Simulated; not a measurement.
# FeBr2Ni5Er, PBE +U: a self-consistent calculation at fixed positions

Program: an electronic-structure code (development build), plane waves with its own PAW datasets. The cell is a stack of two films. It was generated, and needn't be a real material.

## Input

Lengths are in Å, energies in eV and positions fractional. Keys for the starting density, mixing and convergence are left out.

```yaml
crystal:
  lattice:
    - [5.656768, -0.050548, 0.062095]
    - [-0.035488, 3.866202, 0.046593]
    - [0.087169, 0.093165, 7.633736]
  atoms:
    - { symbol: Fe, position: [0.507704, 0.863954, 0.358803] }
    - { symbol: Br, position: [0.766553, 0.814374, 0.09309] }
    - { symbol: Br, position: [0.267002, 0.340507, 0.227072] }
    - { symbol: Ni, position: [0.589811, 0.512515, 0.779237] }
    - { symbol: Ni, position: [0.103778, 0.531208, 0.800505] }
    - { symbol: Ni, position: [0.342397, 0.506393, 0.563797] }
    - { symbol: Ni, position: [0.374738, 0.007089, 0.714171] }
    - { symbol: Ni, position: [0.849882, 0.988024, 0.865009] }
    - { symbol: Er, position: [0.846824, 0.022092, 0.552953] }
kpoints:
  mp_grid: { grid: [3, 5, 3], shift: [0.5, 0.5, 0.0] }
magnetization:
  spin_polarized: false
scf:
  occupations: { method: fermi_dirac, width: 0.1216 }
hamiltonian:
  pseudopotentials: { kind: paw }
  xc: pbe
  hubbard:
    projectors: all-electron-ortho-atomic
    sites:
      - { species: Er, l: f, u: 7.12, j: 0.7 }
      - { species: Fe, l: d, u: 7.17, j: 0.56 }
      - { species: Ni, l: d, u: 3.99, j: 0.89 }
basis:
  ecutwfc: 420
```

## Result

- Free energy: -51313.3399 eV per cell, -5701.4822 eV per atom (its zero depends on the PAW datasets)
- Energy extrapolated to zero smearing: -51313.1237 eV per cell
- Valence electrons: 142
- k-points at the start of the run: 23
- Spin: not polarised

Electrons near each atom are the smooth valence density's integral over a sphere (radii in Å: Fe 1.40, Br 1.40, Ni 1.38, Er 1.40). The spheres may overlap, only waves up to 11 Å⁻¹ are summed, and the values aren't ionic charges.

| Atom | Electrons |
|---|---|
| Fe 1 | 15.48 |
| Br 2 | 6.72 |
| Br 3 | 6.04 |
| Ni 4 | 17.77 |
| Ni 5 | 17.61 |
| Ni 6 | 18.08 |
| Ni 7 | 17.83 |
| Ni 8 | 18.41 |
| Er 9 | 20.19 |

Eigenvalues of the Hubbard occupation matrices (for one spin):

- Fe 1 3d: 0.18 0.23 0.98 0.98 0.98
- Ni 4 3d: 0.84 0.87 0.90 0.94 0.95
- Ni 5 3d: 0.85 0.86 0.91 0.94 0.94
- Ni 6 3d: 0.83 0.85 0.91 0.94 0.95
- Ni 7 3d: 0.83 0.87 0.91 0.92 0.95
- Ni 8 3d: 0.82 0.90 0.92 0.93 0.95
- Er 9 4f: 0.00 0.96 0.99 0.99 0.99 1.00 1.00

Long-wave Fourier components of the smooth valence density, as its integral over the cell times exp(-iG·r), in electrons:

| h k l | d, Å | Re | Im |
|---|---|---|---|
| 0 0 1 | 7.631 | -22.5 | 55.1 |
| 1 0 0 | 5.655 | -15.3 | 3.00 |
| 1 0 1 | 4.593 | 18.3 | 16.3 |
| 1 0 -1 | 4.495 | 16.4 | 5.07 |
| 0 1 0 | 3.865 | 9.67 | 12.9 |
| 0 0 2 | 3.815 | -23.0 | 8.91 |
| 0 1 1 | 3.482 | -3.99 | -8.44 |
| 0 1 -1 | 3.414 | -8.77 | 8.20 |
| 1 -1 0 | 3.219 | 12.2 | 37.3 |
| 1 0 2 | 3.197 | 1.59 | 16.4 |
| 1 1 0 | 3.164 | 4.15 | 22.0 |
| 1 0 -2 | 3.130 | 26.4 | 9.52 |
| 1 -1 -1 | 2.974 | -1.74 | -22.2 |
| 1 -1 1 | 2.958 | 2.84 | -13.6 |

This state isn't known to be the ground state.
